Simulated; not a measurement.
# Sr2In4Ga4, PBEsol with spin-orbit coupling: a self-consistent calculation at fixed positions

Program: an electronic-structure code (development build), plane waves with its own PAW datasets. The cell is a known structure type with other elements put in, at an estimated volume. It was generated, and needn't be a real material.

## Input

Lengths are in Å, energies in eV and positions fractional. Keys for the starting density, mixing and convergence are left out.

```yaml
crystal:
  lattice:
    - [2.026886, 3.510668, 0.0]
    - [-2.026886, 3.510668, 0.0]
    - [0.0, 0.0, 17.634822]
  atoms:
    - { symbol: Sr, position: [0.0, 0.0, 0.5] }
    - { symbol: Sr, position: [0.0, 0.0, 0.0] }
    - { symbol: In, position: [0.6667, 0.6666, 0.32753] }
    - { symbol: In, position: [0.3334, 0.3333, 0.82753] }
    - { symbol: In, position: [0.6667, 0.6666, 0.17247] }
    - { symbol: In, position: [0.3333, 0.3333, 0.67247] }
    - { symbol: Ga, position: [0.3333, 0.3334, 0.39116] }
    - { symbol: Ga, position: [0.6666, 0.6667, 0.89116] }
    - { symbol: Ga, position: [0.3333, 0.3334, 0.10884] }
    - { symbol: Ga, position: [0.6667, 0.6667, 0.60884] }
kpoints:
  mp_grid: { grid: [5, 5, 1], shift: [0.0, 0.0, 0.0] }
magnetization:
  noncollinear: true
  spin_orbit: true
scf:
  occupations: { method: cold, width: 0.0858 }
hamiltonian:
  pseudopotentials: { kind: paw_fr }
  xc: pbesol
basis:
  ecutwfc: 420
```

## Result

- Free energy: -44067.2076 eV per cell, -4406.7208 eV per atom (its zero depends on the PAW datasets)
- Energy extrapolated to zero smearing: -44067.2103 eV per cell
- Valence electrons: 124
- k-points at the start of the run: 9
- Spin: spinor wavefunctions, with every site's spin moment under 0.01 μB

Electrons near each atom are the smooth valence density's integral over a sphere (radii in Å: Sr 1.40, In 1.40, Ga 1.40). The spheres may overlap, only waves up to 11 Å⁻¹ are summed, and the values aren't ionic charges.

| Atom | Electrons |
|---|---|
| Sr 1 | 8.16 |
| Sr 2 | 8.16 |
| In 3 | 11.62 |
| In 4 | 11.62 |
| In 5 | 11.62 |
| In 6 | 11.62 |
| Ga 7 | 12.18 |
| Ga 8 | 12.18 |
| Ga 9 | 12.18 |
| Ga 10 | 12.18 |

Long-wave Fourier components of the smooth valence density, as its integral over the cell times exp(-iG·r), in electrons:

| h k l | d, Å | Re | Im |
|---|---|---|---|
| 0 0 2 | 8.817 | 0.69 | 0.00 |
| 0 0 4 | 4.409 | -40.8 | 0.00 |
| 0 1 0 | 3.511 | -25.8 | 0.00 |
| 1 0 0 | 3.511 | -25.8 | 0.00 |
| 1 1 0 | 3.511 | -25.8 | 0.00 |
| 0 1 1 | 3.443 | 4.44 | 0.01 |
| 0 1 -1 | 3.443 | -4.44 | -0.01 |
| 1 0 1 | 3.443 | 4.43 | -0.01 |
| 1 0 -1 | 3.443 | -4.44 | 0.01 |
| 1 1 1 | 3.443 | -4.43 | -0.01 |
| 1 1 -1 | 3.443 | 4.44 | 0.01 |
| 0 1 2 | 3.262 | 15.3 | 0.00 |
| 0 1 -2 | 3.262 | 15.3 | 0.00 |
| 1 0 2 | 3.262 | 15.3 | -0.01 |

This state isn't known to be the ground state.
